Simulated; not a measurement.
# Ba2Zr2F12, PBE: a self-consistent calculation at fixed positions

Program: an electronic-structure code (development build), plane waves with its own PAW datasets. The cell is strained, with displaced atoms. It was generated, and needn't be a real material.

## Input

Lengths are in Å, energies in eV and positions fractional. Keys for the starting density, mixing and convergence are left out.

```yaml
crystal:
  lattice:
    - [3.830409, 5.763269, -0.035054]
    - [3.884709, -5.799993, -0.049643]
    - [0.060768, -0.007079, -5.540874]
  atoms:
    - { symbol: Ba, position: [0.247137, 0.742985, 0.560583] }
    - { symbol: Ba, position: [0.747632, 0.247578, 0.44467] }
    - { symbol: Zr, position: [0.24699, 0.247477, 0.000359] }
    - { symbol: Zr, position: [0.75361, 0.749538, 0.99879] }
    - { symbol: F, position: [0.436631, 0.571263, 0.836951] }
    - { symbol: F, position: [0.069361, 0.928262, 0.851739] }
    - { symbol: F, position: [0.570136, 0.428586, 0.150333] }
    - { symbol: F, position: [0.928959, 0.071737, 0.158817] }
    - { symbol: F, position: [0.675046, 0.92423, 0.758999] }
    - { symbol: F, position: [0.824372, 0.576287, 0.752946] }
    - { symbol: F, position: [0.927796, 0.675959, 0.244934] }
    - { symbol: F, position: [0.576345, 0.821377, 0.239913] }
    - { symbol: F, position: [0.323416, 0.075152, 0.244671] }
    - { symbol: F, position: [0.175019, 0.42573, 0.245864] }
    - { symbol: F, position: [0.067829, 0.322746, 0.75777] }
    - { symbol: F, position: [0.423033, 0.176228, 0.75673] }
kpoints:
  mp_grid: { grid: [3, 3, 3], shift: [0.5, 0.5, 0.5] }
magnetization:
  spin_polarized: false
scf:
  occupations: { method: methfessel_paxton, width: 0.2832 }
  lower_state_search: "off"
hamiltonian:
  pseudopotentials: { kind: paw }
  xc: pbe
basis:
  ecutwfc: 420
```

## Result

- Free energy: -29995.0847 eV per cell, -1874.6928 eV per atom (its zero depends on the PAW datasets)
- Energy extrapolated to zero smearing: -29995.0847 eV per cell
- Valence electrons: 128
- k-points at the start of the run: 14
- Spin: not polarised

Electrons near each atom are the smooth valence density's integral over a sphere (radii in Å: Ba 1.40, Zr 1.40, F 0.96). The spheres may overlap, only waves up to 11 Å⁻¹ are summed, and the values aren't ionic charges.

| Atom | Electrons |
|---|---|
| Ba 1 | 7.32 |
| Ba 2 | 7.32 |
| Zr 3 | 10.26 |
| Zr 4 | 10.33 |
| F 5 | 6.74 |
| F 6 | 6.75 |
| F 7 | 6.74 |
| F 8 | 6.74 |
| F 9 | 6.75 |
| F 10 | 6.74 |
| F 11 | 6.74 |
| F 12 | 6.74 |
| F 13 | 6.74 |
| F 14 | 6.73 |
| F 15 | 6.74 |
| F 16 | 6.74 |

Long-wave Fourier components of the smooth valence density, as its integral over the cell times exp(-iG·r), in electrons:

| h k l | d, Å | Re | Im |
|---|---|---|---|
| 0 1 0 | 6.445 | -0.20 | 0.11 |
| 1 0 0 | 6.389 | 0.58 | 0.47 |
| 1 -1 0 | 5.781 | 21.6 | -0.15 |
| 0 0 1 | 5.540 | 22.3 | 0.29 |
| 0 1 1 | 4.242 | -1.19 | -0.32 |
| 1 0 1 | 4.221 | 1.36 | -0.23 |
| 0 1 -1 | 4.161 | 2.62 | 0.54 |
| 1 0 -1 | 4.151 | -0.96 | 0.72 |
| 1 -1 -1 | 4.005 | 33.4 | -0.51 |
| 1 -1 1 | 3.995 | 33.3 | -0.52 |
| 1 1 0 | 3.857 | -19.4 | -0.13 |
| 1 -2 0 | 3.461 | 0.14 | -0.21 |
| 2 -1 0 | 3.435 | -0.93 | 0.33 |
| 0 2 0 | 3.222 | -6.59 | -0.91 |

This state isn't known to be the ground state.
